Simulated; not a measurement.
# Ag8Gd8, r2SCAN: a self-consistent calculation at fixed positions

Program: an electronic-structure code (development build), plane waves with its own PAW datasets. The cell is a slab in vacuum. It was generated, and needn't be a real material.

## Input

Lengths are in Å, energies in eV and positions fractional. Keys for the starting density, mixing and convergence are left out.

```yaml
crystal:
  lattice:
    - [4.866803, 0.0, 0.0]
    - [2.393323, -4.376207, 0.0]
    - [0.0, 0.0, 29.048852]
  atoms:
    - { symbol: Ag, position: [0.904027, 0.895056, 0.013941] }
    - { symbol: Ag, position: [0.597323, 0.56804, 0.088602] }
    - { symbol: Ag, position: [0.244314, 0.239497, 0.163363] }
    - { symbol: Ag, position: [0.877414, 0.958325, 0.238522] }
    - { symbol: Ag, position: [0.479896, 0.624194, 0.304492] }
    - { symbol: Ag, position: [0.204651, 0.310684, 0.378803] }
    - { symbol: Ag, position: [0.872093, 0.930874, 0.451145] }
    - { symbol: Ag, position: [0.489941, 0.649416, 0.512732] }
    - { symbol: Gd, position: [0.211693, 0.211823, 0.056405] }
    - { symbol: Gd, position: [0.882671, 0.971609, 0.129481] }
    - { symbol: Gd, position: [0.529844, 0.619981, 0.196328] }
    - { symbol: Gd, position: [0.247668, 0.29174, 0.261365] }
    - { symbol: Gd, position: [0.896373, 0.934171, 0.348344] }
    - { symbol: Gd, position: [0.517453, 0.606357, 0.40825] }
    - { symbol: Gd, position: [0.174483, 0.304779, 0.484086] }
    - { symbol: Gd, position: [0.82454, 0.970765, 0.56481] }
kpoints:
  mp_grid: { grid: [4, 4, 1], shift: [0.0, 0.0, 0.0] }
magnetization:
  spin_polarized: false
scf:
  occupations: { method: fermi_dirac, width: 0.1262 }
  lower_state_search: standard
hamiltonian:
  pseudopotentials: { kind: paw }
  xc: r2scan
basis:
  ecutwfc: 500
```

## Result

- Free energy: -135538.2740 eV per cell, -8471.1421 eV per atom (its zero depends on the PAW datasets)
- Energy extrapolated to zero smearing: -135537.5284 eV per cell
- Valence electrons: 296
- k-points at the start of the run: 10
- Spin: not polarised

Electrons near each atom are the smooth valence density's integral over a sphere (radii in Å: Ag 1.40, Gd 1.40). The spheres may overlap, only waves up to 11 Å⁻¹ are summed, and the values aren't ionic charges.

| Atom | Electrons |
|---|---|
| Ag 1 | 18.02 |
| Ag 2 | 18.20 |
| Ag 3 | 18.33 |
| Ag 4 | 18.26 |
| Ag 5 | 18.25 |
| Ag 6 | 18.29 |
| Ag 7 | 18.23 |
| Ag 8 | 18.19 |
| Gd 9 | 15.88 |
| Gd 10 | 15.96 |
| Gd 11 | 15.96 |
| Gd 12 | 15.98 |
| Gd 13 | 15.95 |
| Gd 14 | 15.99 |
| Gd 15 | 15.92 |
| Gd 16 | 15.76 |

Long-wave Fourier components of the smooth valence density, as its integral over the cell times exp(-iG·r), in electrons:

| h k l | d, Å | Re | Im |
|---|---|---|---|
| 0 0 1 | 29.049 | -36.7 | -155 |
| 0 0 2 | 14.524 | 31.4 | -14.9 |
| 0 0 3 | 9.683 | -26.1 | -31.4 |
| 0 0 4 | 7.262 | 17.3 | -15.8 |
| 0 0 5 | 5.810 | -2.47 | -8.55 |
| 0 0 6 | 4.841 | 2.16 | -21.5 |
| 0 1 0 | 4.376 | 15.7 | 9.18 |
| 0 1 1 | 4.327 | 4.67 | -7.88 |
| 0 1 -1 | 4.327 | 12.7 | -14.3 |
| 1 0 0 | 4.270 | 5.50 | 0.99 |
| 1 1 0 | 4.237 | 14.7 | 18.0 |
| 1 0 1 | 4.225 | -4.04 | 6.88 |
| 1 0 -1 | 4.225 | 21.8 | -3.46 |
| 1 1 1 | 4.192 | -5.96 | -12.5 |

This state isn't known to be the ground state.
